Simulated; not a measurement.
# Cr5Sr2O9, BLYP: a self-consistent calculation at fixed positions

Program: an electronic-structure code (development build), plane waves with its own PAW datasets. The cell is a known structure type with other elements put in, then strained and with its atoms displaced. It was generated, and needn't be a real material.

## Input

Lengths are in Å, energies in eV and positions fractional. Keys for the starting density, mixing and convergence are left out.

```yaml
crystal:
  lattice:
    - [3.940684, 0.03237, 0.009969]
    - [0.03237, 3.979251, -0.033286]
    - [0.028987, -0.096792, 11.589984]
  atoms:
    - { symbol: Cr, position: [0.007234, 0.491239, 0.502104] }
    - { symbol: Cr, position: [0.502432, 0.010789, 0.493161] }
    - { symbol: Cr, position: [0.498651, 0.487114, 0.329698] }
    - { symbol: Cr, position: [0.505615, 0.492983, 0.668215] }
    - { symbol: Cr, position: [0.465023, 0.502268, 0.992575] }
    - { symbol: Sr, position: [0.976253, 0.009142, 0.165393] }
    - { symbol: Sr, position: [0.991165, 0.002296, 0.82937] }
    - { symbol: O, position: [0.521864, 0.994706, 0.997018] }
    - { symbol: O, position: [0.00627, 0.507035, 0.99993] }
    - { symbol: O, position: [0.507851, 0.489857, 0.154678] }
    - { symbol: O, position: [0.513955, 0.509586, 0.832198] }
    - { symbol: O, position: [0.513052, 0.009835, 0.329443] }
    - { symbol: O, position: [0.008048, 0.493988, 0.330528] }
    - { symbol: O, position: [0.484935, 0.995719, 0.672688] }
    - { symbol: O, position: [0.011839, 0.489371, 0.678746] }
    - { symbol: O, position: [0.994145, 0.005345, 0.501531] }
kpoints:
  mp_grid: { grid: [5, 5, 2], shift: [0.0, 0.5, 0.5] }
magnetization:
  spin_polarized: false
scf:
  occupations: { method: fermi_dirac }
  lower_state_search: "off"
hamiltonian:
  pseudopotentials: { kind: paw }
  xc: blyp
basis:
  ecutwfc: 420
```

## Result

- Free energy: -29171.2015 eV per cell, -1823.2001 eV per atom (its zero depends on the PAW datasets)
- Energy extrapolated to zero smearing: -29170.9357 eV per cell
- Valence electrons: 144
- k-points at the start of the run: 25
- Spin: not polarised

Electrons near each atom are the smooth valence density's integral over a sphere (radii in Å: Cr 1.40, Sr 1.40, O 0.95). The spheres may overlap, only waves up to 11 Å⁻¹ are summed, and the values aren't ionic charges.

| Atom | Electrons |
|---|---|
| Cr 1 | 13.88 |
| Cr 2 | 14.01 |
| Cr 3 | 14.04 |
| Cr 4 | 14.13 |
| Cr 5 | 14.51 |
| Sr 6 | 8.04 |
| Sr 7 | 8.05 |
| O 8 | 5.67 |
| O 9 | 5.69 |
| O 10 | 5.69 |
| O 11 | 5.73 |
| O 12 | 5.74 |
| O 13 | 5.72 |
| O 14 | 5.69 |
| O 15 | 5.71 |
| O 16 | 5.75 |

Long-wave Fourier components of the smooth valence density, as its integral over the cell times exp(-iG·r), in electrons:

| h k l | d, Å | Re | Im |
|---|---|---|---|
| 0 0 1 | 11.589 | -16.3 | 0.92 |
| 0 0 2 | 5.794 | 15.1 | 1.57 |
| 0 1 0 | 3.978 | -25.3 | -3.51 |
| 1 0 0 | 3.940 | -25.1 | -0.44 |
| 0 0 3 | 3.863 | 13.6 | -1.57 |
| 0 1 -1 | 3.782 | -3.31 | 3.82 |
| 0 1 1 | 3.744 | -6.09 | 1.70 |
| 1 0 1 | 3.736 | -3.36 | -0.30 |
| 1 0 -1 | 3.725 | -5.12 | -0.74 |
| 0 1 -2 | 3.306 | 4.34 | -0.05 |
| 1 0 2 | 3.266 | 4.10 | -4.00 |
| 0 1 2 | 3.254 | 4.04 | 0.64 |
| 1 0 -2 | 3.250 | 4.00 | -0.70 |
| 0 0 4 | 2.897 | 16.3 | 2.02 |

This state isn't known to be the ground state.
